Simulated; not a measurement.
# Ta2O6Ag2, PBE: a self-consistent calculation at fixed positions

Program: an electronic-structure code (development build), plane waves with its own PAW datasets. The cell is a slab in vacuum. It was generated, and needn't be a real material.

## Input

Lengths are in Å, energies in eV and positions fractional. Keys for the starting density, mixing and convergence are left out.

```yaml
crystal:
  lattice:
    - [5.610143, 0.0, 0.0]
    - [-2.823631, -4.803481, 0.0]
    - [0.0, 0.0, 20.49812491]
  atoms:
    - { symbol: Ta, position: [0.258275, 0.869681, 0.52296956] }
    - { symbol: Ta, position: [0.539786, 0.458415, 0.41467208] }
    - { symbol: O, position: [0.859976, 0.672544, 0.46564524] }
    - { symbol: O, position: [0.494945, 0.155743, 0.46463809] }
    - { symbol: O, position: [0.2977, 0.579185, 0.46695725] }
    - { symbol: O, position: [0.019472, 0.469735, 0.57530483] }
    - { symbol: O, position: [0.556676, 0.891417, 0.57028522] }
    - { symbol: O, position: [0.122778, 0.046281, 0.58532793] }
    - { symbol: Ag, position: [0.922377, 0.139748, 0.46351884] }
    - { symbol: Ag, position: [0.553441, 0.529496, 0.56886111] }
kpoints:
  mp_grid: { grid: [4, 4, 1], shift: [0.0, 0.0, 0.0] }
magnetization:
  spin_polarized: false
scf:
  occupations: { method: fermi_dirac }
  lower_state_search: "off"
hamiltonian:
  pseudopotentials: { kind: paw }
  xc: pbe
efield:
  axis: 3
  dipole_correction: true
basis:
  ecutwfc: 420
```

## Result

- Free energy: -38443.5049 eV per cell, -3844.3505 eV per atom (its zero depends on the PAW datasets)
- Energy extrapolated to zero smearing: -38443.3704 eV per cell
- Valence electrons: 100
- k-points at the start of the run: 10
- Spin: not polarised

Electrons near each atom are the smooth valence density's integral over a sphere (radii in Å: Ta 1.40, O 0.95, Ag 1.40). The spheres may overlap, only waves up to 11 Å⁻¹ are summed, and the values aren't ionic charges.

| Atom | Electrons |
|---|---|
| Ta 1 | 11.80 |
| Ta 2 | 11.45 |
| O 3 | 5.66 |
| O 4 | 5.83 |
| O 5 | 5.63 |
| O 6 | 5.35 |
| O 7 | 5.65 |
| O 8 | 5.47 |
| Ag 9 | 17.86 |
| Ag 10 | 17.91 |

Long-wave Fourier components of the smooth valence density, as the integral over the cell of the density times exp(-iG·r), in electrons:

| h k l | d, Å | Re | Im |
|---|---|---|---|
| 0 0 1 | 20.498 | -92.2 | 3.57 |
| 0 0 2 | 10.249 | 71.3 | -6.01 |
| 0 0 3 | 6.833 | -43.3 | 6.08 |
| 0 0 4 | 5.125 | 15.1 | -2.97 |
| 1 -1 0 | 4.853 | 15.0 | 2.19 |
| 1 0 0 | 4.836 | -9.75 | 1.90 |
| 0 1 0 | 4.803 | -8.19 | -1.20 |
| 1 -1 1 | 4.722 | -11.9 | -2.62 |
| 1 -1 -1 | 4.722 | -13.0 | -2.55 |
| 1 0 1 | 4.707 | 11.2 | -3.28 |
| 1 0 -1 | 4.707 | 4.70 | 0.38 |
| 0 1 1 | 4.677 | 0.50 | 0.57 |
| 0 1 -1 | 4.677 | 12.0 | 1.30 |
| 1 -1 2 | 4.386 | 4.23 | 3.33 |

This state isn't known to be the ground state.
